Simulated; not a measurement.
# EuHg2, r2SCAN: a self-consistent calculation at fixed positions

Program: an electronic-structure code (development build), plane waves with its own PAW datasets. The cell is disordered. It was generated, and needn't be a real material.

## Input

Lengths are in Å, energies in eV and positions fractional. Keys for the starting density, mixing and convergence are left out.

```yaml
crystal:
  lattice:
    - [4.517741, 0.528449, 0.233428]
    - [0.585455, 3.861406, 0.182834]
    - [-0.304584, -1.427405, 4.831834]
  atoms:
    - { symbol: Eu, position: [0.548828, 0.667057, 0.81647] }
    - { symbol: Hg, position: [0.186798, 0.585978, 0.28875] }
    - { symbol: Hg, position: [0.782669, 0.205931, 0.249654] }
kpoints:
  mp_grid: { grid: [4, 5, 4], shift: [0.5, 0.0, 0.5] }
magnetization:
  spin_polarized: false
scf:
  occupations: { method: methfessel_paxton, width: 0.0409 }
hamiltonian:
  pseudopotentials: { kind: paw }
  xc: r2scan
basis:
  ecutwfc: 500
```

## Result

- Free energy: -36428.3917 eV per cell, -12142.7972 eV per atom (its zero depends on the PAW datasets)
- Energy extrapolated to zero smearing: -36428.3915 eV per cell
- Valence electrons: 57
- k-points at the start of the run: 40
- Spin: not polarised

Electrons near each atom are the smooth valence density's integral over a sphere (radii in Å: Eu 1.40, Hg 1.40). The spheres may overlap, only waves up to 11 Å⁻¹ are summed, and the values aren't ionic charges.

| Atom | Electrons |
|---|---|
| Eu 1 | 14.72 |
| Hg 2 | 18.79 |
| Hg 3 | 18.83 |

Long-wave Fourier components of the smooth valence density, as its integral over the cell times exp(-iG·r), in electrons:

| h k l | d, Å | Re | Im |
|---|---|---|---|
| 0 0 1 | 4.894 | 1.39 | -20.6 |
| 1 0 0 | 4.390 | -2.51 | 4.68 |
| 0 1 0 | 3.659 | -14.0 | 3.27 |
| 0 1 -1 | 3.342 | 15.3 | -0.83 |
| 1 0 1 | 3.305 | -7.02 | -12.4 |
| 1 1 0 | 3.264 | 17.5 | 4.11 |
| 1 0 -1 | 3.232 | -3.47 | 20.7 |
| 1 1 -1 | 3.004 | -21.1 | 5.53 |
| 0 1 1 | 2.641 | -11.3 | 3.89 |
| 1 -1 0 | 2.505 | -11.7 | 16.6 |
| 1 1 1 | 2.497 | 18.4 | -15.9 |
| 0 0 2 | 2.447 | -24.3 | 10.5 |
| 1 -1 1 | 2.410 | 9.73 | 22.7 |
| 0 1 -2 | 2.307 | 14.1 | 6.98 |

This state isn't known to be the ground state.
